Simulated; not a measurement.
# Nb2Cr2F12, BLYP +U: a self-consistent calculation at fixed positions

Program: an electronic-structure code (development build), plane waves with its own PAW datasets. The cell matches entry 4030623 of the Crystallography Open Database, at 0.970 times its volume per atom.

## Input

Lengths are in Å, energies in eV and positions fractional. Keys for the starting density, mixing and convergence are left out.

```yaml
crystal:
  lattice:
    - [0.0, 5.48415456, 0.0]
    - [2.74207728, -2.74207728, 4.18374414]
    - [-5.48415456, 0.0, 8.36748827]
  atoms:
    - { symbol: Nb, position: [0.0, 0.0, 0.0], spin: 0.5 }
    - { symbol: Nb, position: [0.5, 0.0, 0.5], spin: 0.5 }
    - { symbol: Cr, position: [0.25, 0.5, 0.25], spin: 1.5 }
    - { symbol: Cr, position: [0.75, 0.5, 0.75], spin: 1.5 }
    - { symbol: F, position: [0.366, 0.244, 0.878] }
    - { symbol: F, position: [0.866, 0.244, 0.378] }
    - { symbol: F, position: [0.122, 0.756, 0.122] }
    - { symbol: F, position: [0.622, 0.756, 0.622] }
    - { symbol: F, position: [0.134, 0.756, 0.622] }
    - { symbol: F, position: [0.634, 0.756, 0.122] }
    - { symbol: F, position: [0.378, 0.244, 0.378] }
    - { symbol: F, position: [0.878, 0.244, 0.878] }
    - { symbol: F, position: [0.108, 0.216, 0.108] }
    - { symbol: F, position: [0.608, 0.216, 0.608] }
    - { symbol: F, position: [0.392, 0.784, 0.392] }
    - { symbol: F, position: [0.892, 0.784, 0.892] }
kpoints:
  mp_grid: { grid: [4, 4, 2], shift: [0.0, 0.5, 0.5] }
magnetization:
  spin_polarized: true
scf:
  occupations: { method: gaussian, width: 0.1152 }
hamiltonian:
  pseudopotentials: { kind: paw }
  xc: blyp
  hubbard:
    projectors: all-electron-ortho-atomic
    sites: [{ species: Cr, l: d, u: 6.82, j: 0.93 }]
basis:
  ecutwfc: 420
```

## Result

- Free energy: -25635.5723 eV per cell, -1602.2233 eV per atom (its zero depends on the PAW datasets)
- Energy extrapolated to zero smearing: -25635.5697 eV per cell
- Valence electrons: 138
- k-points at the start of the run: 10
- Spin: collinear
- Total spin moment of the cell: about 6.0 μB

Electrons near each atom are the smooth valence density's integral over a sphere (radii in Å: Nb 1.40, Cr 1.40, F 0.96). The spheres may overlap, only waves up to 11 Å⁻¹ are summed, and the values aren't ionic charges. The spin moments are the program's own, from other spheres that don't overlap.

| Atom | Electrons | Spin moment, μB |
|---|---|---|
| Nb 1 | 13.04 | -0.38 |
| Nb 2 | 13.04 | -0.38 |
| Cr 3 | 13.30 | 3.09 |
| Cr 4 | 13.30 | 3.09 |
| F 5 | 6.83 | -0.03 |
| F 6 | 6.83 | -0.03 |
| F 7 | 6.83 | -0.03 |
| F 8 | 6.83 | -0.03 |
| F 9 | 6.83 | -0.03 |
| F 10 | 6.83 | -0.03 |
| F 11 | 6.83 | -0.03 |
| F 12 | 6.83 | -0.03 |
| F 13 | 6.81 | 0.02 |
| F 14 | 6.81 | 0.02 |
| F 15 | 6.81 | 0.02 |
| F 16 | 6.81 | 0.02 |

Long-wave Fourier components of the smooth valence density, as its integral over the cell times exp(-iG·r), in electrons:

| h k l | d, Å | Re | Im |
|---|---|---|---|
| 0 1 0 | 4.587 | 3.21 | 0.00 |
| 1 0 1 | 4.587 | 3.21 | 0.00 |
| 1 -1 -1 | 4.587 | 3.21 | 0.00 |
| 0 0 2 | 4.587 | 3.21 | 0.00 |
| 0 1 2 | 4.184 | 66.6 | 0.00 |
| 1 0 -1 | 3.878 | 62.1 | 0.00 |
| 1 -1 1 | 3.878 | 62.1 | 0.00 |
| 1 1 1 | 2.844 | 11.3 | 0.00 |
| 1 -2 -1 | 2.844 | 11.3 | 0.00 |
| 1 0 3 | 2.844 | 11.3 | 0.00 |
| 1 -1 -3 | 2.844 | 11.3 | 0.00 |
| 0 1 -2 | 2.742 | 8.95 | 0.00 |
| 2 -1 0 | 2.742 | 8.95 | 0.00 |
| 0 2 2 | 2.486 | -15.6 | 0.00 |

This state isn't known to be the ground state.
